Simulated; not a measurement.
# Ge2Zr2S2, PBE: a self-consistent calculation at fixed positions

Program: an electronic-structure code (development build), plane waves with its own PAW datasets. The cell is strained, with displaced atoms. It was generated, and needn't be a real material.

## Input

Lengths are in Å, energies in eV and positions fractional. Keys for the starting density, mixing and convergence are left out.

```yaml
crystal:
  lattice:
    - [3.488536, 0.001915, -0.004639]
    - [0.001915, 3.494022, 0.00494]
    - [-0.01028, 0.010947, 7.738028]
  atoms:
    - { symbol: Ge, position: [0.978146, 0.943183, 0.989329] }
    - { symbol: Ge, position: [0.512364, 0.547142, 0.016854] }
    - { symbol: Zr, position: [0.074031, 0.513193, 0.298754] }
    - { symbol: Zr, position: [0.558425, 0.012674, 0.722305] }
    - { symbol: S, position: [0.970266, 0.454852, 0.618609] }
    - { symbol: S, position: [0.493464, 0.007304, 0.375598] }
kpoints:
  mp_grid: { grid: [5, 5, 3], shift: [0.0, 0.5, 0.5] }
magnetization:
  spin_polarized: false
scf:
  occupations: { method: fermi_dirac }
  lower_state_search: "off"
hamiltonian:
  pseudopotentials: { kind: paw }
  xc: pbe
basis:
  ecutwfc: 420
```

## Result

- Free energy: -18765.5110 eV per cell, -3127.5852 eV per atom (its zero depends on the PAW datasets)
- Energy extrapolated to zero smearing: -18765.4909 eV per cell
- Valence electrons: 64
- k-points at the start of the run: 38
- Spin: not polarised

Electrons near each atom are the smooth valence density's integral over a sphere (radii in Å: Ge 1.40, Zr 1.40, S 1.32). The spheres may overlap, only waves up to 11 Å⁻¹ are summed, and the values aren't ionic charges.

| Atom | Electrons |
|---|---|
| Ge 1 | 13.61 |
| Ge 2 | 13.59 |
| Zr 3 | 10.43 |
| Zr 4 | 10.42 |
| S 5 | 5.76 |
| S 6 | 5.75 |

Long-wave Fourier components of the smooth valence density, as its integral over the cell times exp(-iG·r), in electrons:

| h k l | d, Å | Re | Im |
|---|---|---|---|
| 0 0 1 | 7.738 | 13.4 | -0.32 |
| 0 0 2 | 3.869 | 8.52 | 0.97 |
| 0 1 0 | 3.494 | -0.07 | 5.68 |
| 1 0 0 | 3.489 | -0.39 | 2.11 |
| 0 1 1 | 3.188 | 2.21 | 17.1 |
| 1 0 -1 | 3.183 | 4.77 | 7.82 |
| 0 1 -1 | 3.181 | -0.92 | -2.92 |
| 1 0 1 | 3.177 | -6.27 | -3.20 |
| 0 1 2 | 2.597 | -1.55 | 7.98 |
| 1 0 -2 | 2.594 | -1.45 | -1.07 |
| 0 1 -2 | 2.590 | -0.06 | 3.25 |
| 1 0 2 | 2.587 | 3.27 | 5.19 |
| 0 0 3 | 2.579 | 25.8 | -2.09 |
| 1 1 0 | 2.470 | 4.20 | 4.50 |

This state isn't known to be the ground state.
